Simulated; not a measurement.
# In2Ge2, PBE: a self-consistent calculation at fixed positions

Program: an electronic-structure code (development build), plane waves with its own PAW datasets. The cell is a known structure type with other elements put in, then strained and with its atoms displaced. It was generated, and needn't be a real material.

## Input

Lengths are in Å, energies in eV and positions fractional. Keys for the starting density, mixing and convergence are left out.

```yaml
crystal:
  lattice:
    - [0.084338, 3.578269, 3.544941]
    - [3.582186, -0.021538, 3.650818]
    - [3.532604, 3.634564, 0.028043]
  atoms:
    - { symbol: In, position: [0.994832, 0.036159, 0.958521] }
    - { symbol: In, position: [0.237031, 0.280749, 0.237845] }
    - { symbol: Ge, position: [0.497653, 0.476071, 0.470199] }
    - { symbol: Ge, position: [0.764224, 0.771075, 0.747454] }
kpoints:
  mp_grid: { grid: [5, 4, 5], shift: [0.0, 0.5, 0.5] }
magnetization:
  spin_polarized: false
scf:
  occupations: { method: fermi_dirac }
  lower_state_search: "off"
hamiltonian:
  pseudopotentials: { kind: paw }
  xc: pbe
basis:
  ecutwfc: 420
```

## Result

- Free energy: -19784.6696 eV per cell, -4946.1674 eV per atom (its zero depends on the PAW datasets)
- Energy extrapolated to zero smearing: -19784.6290 eV per cell
- Valence electrons: 54
- k-points at the start of the run: 50
- Spin: not polarised

Electrons near each atom are the smooth valence density's integral over a sphere (radii in Å: In 1.40, Ge 1.40). The spheres may overlap, only waves up to 11 Å⁻¹ are summed, and the values aren't ionic charges.

| Atom | Electrons |
|---|---|
| In 1 | 11.45 |
| In 2 | 11.42 |
| Ge 3 | 12.63 |
| Ge 4 | 12.61 |

Long-wave Fourier components of the smooth valence density, as its integral over the cell times exp(-iG·r), in electrons:

| h k l | d, Å | Re | Im |
|---|---|---|---|
| 0 1 0 | 4.191 | -2.20 | -2.02 |
| 1 1 1 | 4.160 | -3.05 | -4.78 |
| 0 0 1 | 4.113 | -1.34 | 2.14 |
| 1 0 0 | 4.028 | -0.03 | 1.91 |
| 1 0 1 | 3.616 | -0.45 | 4.05 |
| 1 1 0 | 3.581 | 0.01 | 3.35 |
| 0 1 1 | 3.513 | -0.46 | 5.96 |
| 0 1 -1 | 2.573 | 29.4 | -6.38 |
| 1 2 1 | 2.557 | 28.5 | -1.19 |
| 1 1 2 | 2.533 | 28.3 | 5.12 |
| 2 1 1 | 2.517 | 28.9 | 1.50 |
| 1 -1 0 | 2.507 | 29.3 | 2.53 |
| 1 0 -1 | 2.462 | 29.0 | -3.71 |
| 1 2 0 | 2.192 | -3.62 | -6.80 |

This state isn't known to be the ground state.
